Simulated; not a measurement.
# Ca4Sr4Ge3, r2SCAN: a self-consistent calculation at fixed positions

Program: an electronic-structure code (development build), plane waves with its own PAW datasets. The cell is a crystal's, with a point defect. It was generated, and needn't be a real material.

## Input

Lengths are in Å, energies in eV and positions fractional. Keys for the starting density, mixing and convergence are left out.

```yaml
crystal:
  lattice:
    - [8.141264, 0.050466, 0.042915]
    - [0.030743, 4.857078, -0.030317]
    - [0.048514, -0.05626, 9.189313]
  atoms:
    - { symbol: Ca, position: [0.131807, 0.226983, 0.080752] }
    - { symbol: Ca, position: [0.362114, 0.741566, 0.565019] }
    - { symbol: Ca, position: [0.654701, 0.268291, 0.438895] }
    - { symbol: Ca, position: [0.854915, 0.746724, 0.926226] }
    - { symbol: Sr, position: [0.01934, 0.275028, 0.671723] }
    - { symbol: Sr, position: [0.479008, 0.766347, 0.183028] }
    - { symbol: Sr, position: [0.53942, 0.216631, 0.82846] }
    - { symbol: Sr, position: [0.995564, 0.725612, 0.328268] }
    - { symbol: Ge, position: [0.292226, 0.227901, 0.403755] }
    - { symbol: Ge, position: [0.243762, 0.766411, 0.895711] }
    - { symbol: Ge, position: [0.728113, 0.780071, 0.600134] }
kpoints:
  mp_grid: { grid: [3, 4, 2], shift: [0.0, 0.5, 0.5] }
magnetization:
  spin_polarized: false
scf:
  occupations: { method: fermi_dirac }
  lower_state_search: "off"
hamiltonian:
  pseudopotentials: { kind: paw }
  xc: r2scan
basis:
  ecutwfc: 500
```

## Result

- Free energy: -34420.7481 eV per cell, -3129.1589 eV per atom (its zero depends on the PAW datasets)
- Energy extrapolated to zero smearing: -34420.6425 eV per cell
- Valence electrons: 122
- k-points at the start of the run: 12
- Spin: not polarised

Electrons near each atom are the smooth valence density's integral over a sphere (radii in Å: Ca 1.40, Sr 1.40, Ge 1.40). The spheres may overlap, only waves up to 11 Å⁻¹ are summed, and the values aren't ionic charges.

| Atom | Electrons |
|---|---|
| Ca 1 | 8.42 |
| Ca 2 | 8.48 |
| Ca 3 | 8.47 |
| Ca 4 | 8.40 |
| Sr 5 | 8.01 |
| Sr 6 | 8.00 |
| Sr 7 | 8.00 |
| Sr 8 | 8.01 |
| Ge 9 | 12.97 |
| Ge 10 | 12.87 |
| Ge 11 | 12.97 |

Long-wave Fourier components of the smooth valence density, as its integral over the cell times exp(-iG·r), in electrons:

| h k l | d, Å | Re | Im |
|---|---|---|---|
| 0 0 1 | 9.188 | -12.5 | 8.05 |
| 1 0 0 | 8.140 | -3.81 | -11.7 |
| 1 0 1 | 6.126 | 0.12 | -8.68 |
| 1 0 -1 | 6.061 | 18.3 | -10.1 |
| 0 1 0 | 4.856 | 4.92 | 12.1 |
| 0 0 2 | 4.594 | 14.0 | 11.3 |
| 0 1 -1 | 4.316 | 11.4 | 7.98 |
| 0 1 1 | 4.272 | -8.32 | 10.4 |
| 1 1 0 | 4.194 | -12.1 | -0.93 |
| 1 -1 0 | 4.148 | 5.62 | -2.03 |
| 2 0 0 | 4.070 | -14.9 | -0.35 |
| 1 0 2 | 4.019 | 11.4 | -3.56 |
| 1 0 -2 | 3.983 | -14.9 | -0.96 |
| 1 1 -1 | 3.823 | 10.7 | -7.59 |

This state isn't known to be the ground state.
